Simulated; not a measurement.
# Sn2Ca6H4, r2SCAN: a self-consistent calculation at fixed positions

Program: an electronic-structure code (development build), plane waves with its own PAW datasets. The cell is disordered. It was generated, and needn't be a real material.

## Input

Lengths are in Å, energies in eV and positions fractional. Keys for the starting density, mixing and convergence are left out.

```yaml
crystal:
  lattice:
    - [6.131972, 0.526089, -0.03549]
    - [0.457153, 7.112213, -0.119787]
    - [-0.426995, 0.359931, 6.248786]
  atoms:
    - { symbol: Sn, position: [0.13968, 0.683716, 0.316196] }
    - { symbol: Sn, position: [0.866824, 0.013257, 0.127019] }
    - { symbol: Ca, position: [0.702878, 0.587966, 0.102728] }
    - { symbol: Ca, position: [0.372912, 0.028137, 0.186086] }
    - { symbol: Ca, position: [0.498207, 0.365343, 0.512332] }
    - { symbol: Ca, position: [0.008434, 0.283327, 0.462774] }
    - { symbol: Ca, position: [0.137873, 0.875846, 0.750716] }
    - { symbol: Ca, position: [0.645974, 0.78042, 0.604383] }
    - { symbol: H, position: [0.483082, 0.116732, 0.776179] }
    - { symbol: H, position: [0.75615, 0.087665, 0.63296] }
    - { symbol: H, position: [0.753951, 0.183524, 0.837077] }
    - { symbol: H, position: [0.009336, 0.392447, 0.926791] }
kpoints:
  mp_grid: { grid: [3, 3, 3], shift: [0.5, 0.5, 0.0] }
magnetization:
  spin_polarized: false
scf:
  occupations: { method: fermi_dirac, width: 0.038 }
  lower_state_search: "off"
hamiltonian:
  pseudopotentials: { kind: paw }
  xc: r2scan
basis:
  ecutwfc: 500
```

## Result

- Free energy: -23068.8503 eV per cell, -1922.4042 eV per atom (its zero depends on the PAW datasets)
- Energy extrapolated to zero smearing: -23068.8376 eV per cell
- Valence electrons: 92
- k-points at the start of the run: 14
- Spin: not polarised

Electrons near each atom are the smooth valence density's integral over a sphere (radii in Å: Sn 1.40, Ca 1.40, H 0.66). The spheres may overlap, only waves up to 11 Å⁻¹ are summed, and the values aren't ionic charges.

| Atom | Electrons |
|---|---|
| Sn 1 | 12.37 |
| Sn 2 | 12.38 |
| Ca 3 | 8.43 |
| Ca 4 | 8.49 |
| Ca 5 | 8.50 |
| Ca 6 | 8.49 |
| Ca 7 | 8.43 |
| Ca 8 | 8.44 |
| H 9 | 0.56 |
| H 10 | 0.62 |
| H 11 | 0.54 |
| H 12 | 0.55 |

Long-wave Fourier components of the smooth valence density, as its integral over the cell times exp(-iG·r), in electrons:

| h k l | d, Å | Re | Im |
|---|---|---|---|
| 0 1 0 | 7.040 | 9.94 | 10.4 |
| 0 0 1 | 6.252 | -8.68 | -17.6 |
| 1 0 0 | 6.069 | 8.00 | 3.13 |
| 1 1 0 | 4.987 | 8.64 | 1.33 |
| 0 1 1 | 4.788 | 12.5 | 4.65 |
| 0 1 -1 | 4.569 | 10.8 | 3.43 |
| 1 0 -1 | 4.527 | 4.81 | 14.4 |
| 1 -1 0 | 4.285 | 2.76 | -3.86 |
| 1 0 1 | 4.200 | 1.22 | 1.70 |
| 1 1 -1 | 3.954 | -3.85 | -3.16 |
| 1 1 1 | 3.846 | 5.92 | -2.11 |
| 1 -1 -1 | 3.677 | 2.26 | -9.75 |
| 0 2 0 | 3.520 | -0.26 | -0.12 |
| 1 -1 1 | 3.408 | 3.17 | 1.35 |

This state isn't known to be the ground state.
